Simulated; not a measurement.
# Ti2O4, PBE: a self-consistent calculation at fixed positions

Program: an electronic-structure code (development build), plane waves with its own PAW datasets. The cell is strained, with displaced atoms. It was generated, and needn't be a real material.

## Input

Lengths are in Å, energies in eV and positions fractional. Keys for the starting density, mixing and convergence are left out.

```yaml
crystal:
  lattice:
    - [-1.89548892, 1.89248509, 4.80383257]
    - [1.89250966, -1.88582215, 4.80000003]
    - [1.92791715, 1.91825038, -4.80118421]
  atoms:
    - { symbol: Ti, position: [0.00045595, 0.00465652, 0.01974216] }
    - { symbol: Ti, position: [0.75448202, 0.24989693, 0.50949535] }
    - { symbol: O, position: [0.16980919, 0.18299096, 0.00290059] }
    - { symbol: O, position: [0.93097595, 0.41684124, 0.49686718] }
    - { symbol: O, position: [0.57877682, 0.08079023, 0.50806075] }
    - { symbol: O, position: [0.82818889, 0.82574478, 0.01444551] }
kpoints:
  mp_grid: { grid: [5, 5, 7], shift: [0.5, 0.0, 0.0] }
magnetization:
  spin_polarized: false
scf:
  occupations: { method: fermi_dirac }
  lower_state_search: "off"
hamiltonian:
  pseudopotentials: { kind: paw }
  xc: pbe
basis:
  ecutwfc: 420
```

## Result

- Free energy: -7272.7495 eV per cell, -1212.1249 eV per atom (its zero depends on the PAW datasets)
- Energy extrapolated to zero smearing: -7272.7495 eV per cell
- Valence electrons: 48
- k-points at the start of the run: 88
- Spin: not polarised

Electrons near each atom are the smooth valence density's integral over a sphere (radii in Å: Ti 1.40, O 0.95). The spheres may overlap, only waves up to 11 Å⁻¹ are summed, and the values aren't ionic charges.

| Atom | Electrons |
|---|---|
| Ti 1 | 12.83 |
| Ti 2 | 13.05 |
| O 3 | 5.85 |
| O 4 | 5.89 |
| O 5 | 5.91 |
| O 6 | 5.92 |

Long-wave Fourier components of the smooth valence density, as its integral over the cell times exp(-iG·r), in electrons:

| h k l | d, Å | Re | Im |
|---|---|---|---|
| 1 1 -1 | 4.802 | -0.35 | 0.27 |
| 1 0 -1 | 3.550 | 12.5 | -10.9 |
| 0 1 0 | 3.549 | 12.3 | -13.3 |
| 1 0 0 | 3.543 | 13.1 | 12.5 |
| 0 1 -1 | 3.540 | 11.4 | 13.4 |
| 0 0 1 | 2.721 | -0.06 | -0.76 |
| 1 -1 0 | 2.675 | 0.00 | 0.96 |
| 2 1 -2 | 2.454 | -2.28 | -1.05 |
| 1 2 -1 | 2.453 | -1.79 | -1.37 |
| 2 1 -1 | 2.453 | -1.37 | 1.90 |
| 1 2 -2 | 2.449 | -1.18 | 2.38 |
| 2 2 -2 | 2.401 | 7.32 | 1.35 |
| 1 1 0 | 2.368 | 3.16 | -0.17 |
| 1 1 -2 | 2.367 | 2.16 | 1.35 |

This state isn't known to be the ground state.
